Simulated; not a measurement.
# AuGa2, PBE: a self-consistent calculation at fixed positions

Program: an electronic-structure code (development build), plane waves with its own PAW datasets. The cell is strained, with displaced atoms. It was generated, and needn't be a real material.

## Input

Lengths are in Å, energies in eV and positions fractional. Keys for the starting density, mixing and convergence are left out.

```yaml
crystal:
  lattice:
    - [-0.023353, 3.011644, 3.044798]
    - [3.071382, -0.060014, 3.081459]
    - [3.026196, 3.003119, -0.014828]
  atoms:
    - { symbol: Au, position: [0.977865, 0.994726, 0.030475] }
    - { symbol: Ga, position: [0.234691, 0.277025, 0.256033] }
    - { symbol: Ga, position: [0.781207, 0.717971, 0.71986] }
kpoints:
  mp_grid: { grid: [5, 5, 5], shift: [0.0, 0.0, 0.0] }
magnetization:
  spin_polarized: false
scf:
  occupations: { method: fermi_dirac, width: 0.0474 }
  lower_state_search: "off"
hamiltonian:
  pseudopotentials: { kind: paw }
  xc: pbe
basis:
  ecutwfc: 420
```

## Result

- Free energy: -20715.8561 eV per cell, -6905.2854 eV per atom (its zero depends on the PAW datasets)
- Energy extrapolated to zero smearing: -20715.8530 eV per cell
- Valence electrons: 45
- k-points at the start of the run: 63
- Spin: not polarised

Electrons near each atom are the smooth valence density's integral over a sphere (radii in Å: Au 1.40, Ga 1.40). The spheres may overlap, only waves up to 11 Å⁻¹ are summed, and the values aren't ionic charges.

| Atom | Electrons |
|---|---|
| Au 1 | 18.12 |
| Ga 2 | 12.05 |
| Ga 3 | 12.09 |

Long-wave Fourier components of the smooth valence density, as the integral over the cell of the density times exp(-iG·r), in electrons:

| h k l | d, Å | Re | Im |
|---|---|---|---|
| 0 1 0 | 3.583 | 9.76 | 0.39 |
| 1 0 0 | 3.527 | 16.0 | 1.71 |
| 0 0 1 | 3.513 | 10.8 | -2.71 |
| 1 1 1 | 3.490 | 16.1 | -0.14 |
| 1 1 0 | 3.070 | -6.58 | 2.68 |
| 0 1 1 | 3.060 | -5.68 | -3.48 |
| 1 0 1 | 3.037 | -6.43 | -1.09 |
| 1 -1 0 | 2.180 | 21.9 | -0.08 |
| 0 1 -1 | 2.177 | 22.4 | 0.90 |
| 1 2 1 | 2.175 | 21.8 | 0.91 |
| 1 0 -1 | 2.160 | 21.5 | 0.79 |
| 2 1 1 | 2.141 | 22.4 | 0.81 |
| 1 1 2 | 2.132 | 21.5 | 0.01 |
| 1 2 0 | 1.865 | 8.93 | 1.23 |

This state isn't known to be the ground state.
